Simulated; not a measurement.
# Se2Hf2Si2, PBE: a self-consistent calculation at fixed positions

Program: an electronic-structure code (development build), plane waves with its own PAW datasets. The cell is a crystal's, with a point defect. It was generated, and needn't be a real material.

## Input

Lengths are in Å, energies in eV and positions fractional. Keys for the starting density, mixing and convergence are left out.

```yaml
crystal:
  lattice:
    - [3.602404, 0.073445, 0.002407]
    - [0.073445, 3.648355, -0.03476]
    - [0.005518, -0.079671, 8.488026]
  atoms:
    - { symbol: Se, position: [0.043701, 0.532341, 0.286972] }
    - { symbol: Hf, position: [0.544583, 0.105567, 0.734479] }
    - { symbol: Si, position: [0.005201, 0.95225, 0.018506] }
    - { symbol: Si, position: [0.518715, 0.557304, 0.009501] }
    - { symbol: Se, position: [0.908071, 0.523824, 0.599112] }
    - { symbol: Hf, position: [0.558006, 0.016425, 0.378354] }
kpoints:
  mp_grid: { grid: [5, 5, 2], shift: [0.0, 0.5, 0.0] }
magnetization:
  spin_polarized: false
scf:
  occupations: { method: fermi_dirac }
  lower_state_search: "off"
hamiltonian:
  pseudopotentials: { kind: paw }
  xc: pbe
basis:
  ecutwfc: 420
```

## Result

- Free energy: -43652.4332 eV per cell, -7275.4055 eV per atom (its zero depends on the PAW datasets)
- Energy extrapolated to zero smearing: -43652.3646 eV per cell
- Valence electrons: 92
- k-points at the start of the run: 26
- Spin: not polarised

Electrons near each atom are the smooth valence density's integral over a sphere (radii in Å: Se 1.40, Hf 1.40, Si 1.40). The spheres may overlap, only waves up to 11 Å⁻¹ are summed, and the values aren't ionic charges.

| Atom | Electrons |
|---|---|
| Se 1 | 15.38 |
| Hf 2 | 24.10 |
| Si 3 | 3.42 |
| Si 4 | 3.46 |
| Se 5 | 15.38 |
| Hf 6 | 24.05 |

Long-wave Fourier components of the smooth valence density, as the integral over the cell of the density times exp(-iG·r), in electrons:

| h k l | d, Å | Re | Im |
|---|---|---|---|
| 0 0 1 | 8.487 | -28.9 | 0.98 |
| 0 0 2 | 4.243 | -22.7 | 9.56 |
| 0 1 0 | 3.646 | 10.8 | -8.60 |
| 1 0 0 | 3.600 | -14.9 | 15.8 |
| 0 1 -1 | 3.373 | -14.3 | -4.53 |
| 0 1 1 | 3.327 | 8.59 | 7.58 |
| 1 0 1 | 3.317 | -3.51 | -20.6 |
| 1 0 -1 | 3.312 | 11.1 | 1.49 |
| 0 0 3 | 2.829 | 27.4 | -10.8 |
| 0 1 -2 | 2.792 | -6.52 | -9.80 |
| 1 0 2 | 2.748 | 10.2 | -15.8 |
| 1 0 -2 | 2.743 | 6.86 | 16.0 |
| 0 1 2 | 2.740 | -5.81 | 27.6 |
| 1 1 0 | 2.615 | -39.8 | 20.2 |

This state isn't known to be the ground state.
